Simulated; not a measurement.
# CuITe2, LDA: a self-consistent calculation at fixed positions

Program: an electronic-structure code (development build), plane waves with its own PAW datasets. The system is an isolated atom, molecule or cluster in a periodic box.

## Input

Lengths are in Å, energies in eV and positions fractional. Keys for the starting density, mixing and convergence are left out.

```yaml
crystal:
  lattice:
    - [14.961217, 0.0, 0.0]
    - [0.0, 14.961217, 0.0]
    - [0.0, 0.0, 14.961217]
  atoms:
    - { symbol: Cu, position: [0.5, 0.5, 0.5] }
    - { symbol: I, position: [0.39774032, 0.580207894, 0.394146743] }
    - { symbol: Te, position: [0.591407383, 0.61435768, 0.578083573] }
    - { symbol: Te, position: [0.59402868, 0.387690047, 0.422961522] }
kpoints:
  mp_grid: { grid: [1, 1, 1], shift: [0.0, 0.0, 0.0] }
magnetization:
  spin_polarized: false
scf:
  occupations: { method: fermi_dirac }
  lower_state_search: "off"
hamiltonian:
  pseudopotentials: { kind: paw }
  xc: lda
basis:
  ecutwfc: 420
```

## Result

- Free energy: -27560.7692 eV per cell, -6890.1923 eV per atom (its zero depends on the PAW datasets)
- Energy extrapolated to zero smearing: -27560.5454 eV per cell
- Valence electrons: 68
- k-points at the start of the run: 1
- Spin: not polarised

Electrons near each atom are the smooth valence density's integral over a sphere (radii in Å: Cu 1.40, I 1.40, Te 1.40). The spheres may overlap, only waves up to 11 Å⁻¹ are summed, and the values aren't ionic charges.

| Atom | Electrons |
|---|---|
| Cu 1 | 18.47 |
| I 2 | 15.03 |
| Te 3 | 13.93 |
| Te 4 | 13.93 |

Long-wave Fourier components of the smooth valence density, as its integral over the cell times exp(-iG·r), in electrons:

| h k l | d, Å | Re | Im |
|---|---|---|---|
| 0 0 1 | 14.961 | -59.3 | -10.2 |
| 0 1 0 | 14.961 | -56.9 | 8.20 |
| 1 0 0 | 14.961 | -58.0 | 7.14 |
| 0 1 1 | 10.579 | 45.6 | 2.50 |
| 0 1 -1 | 10.579 | 54.4 | -15.1 |
| 1 0 1 | 10.579 | 45.1 | 0.82 |
| 1 0 -1 | 10.579 | 57.0 | -15.0 |
| 1 1 0 | 10.579 | 53.8 | -10.6 |
| 1 -1 0 | 10.579 | 44.3 | 2.37 |
| 1 1 1 | 8.638 | -38.4 | -5.22 |
| 1 1 -1 | 8.638 | -55.9 | 23.9 |
| 1 -1 1 | 8.638 | -38.5 | 0.29 |
| 1 -1 -1 | 8.638 | -41.1 | -1.56 |
| 0 0 2 | 7.481 | 37.9 | 14.9 |

This state isn't known to be the ground state.
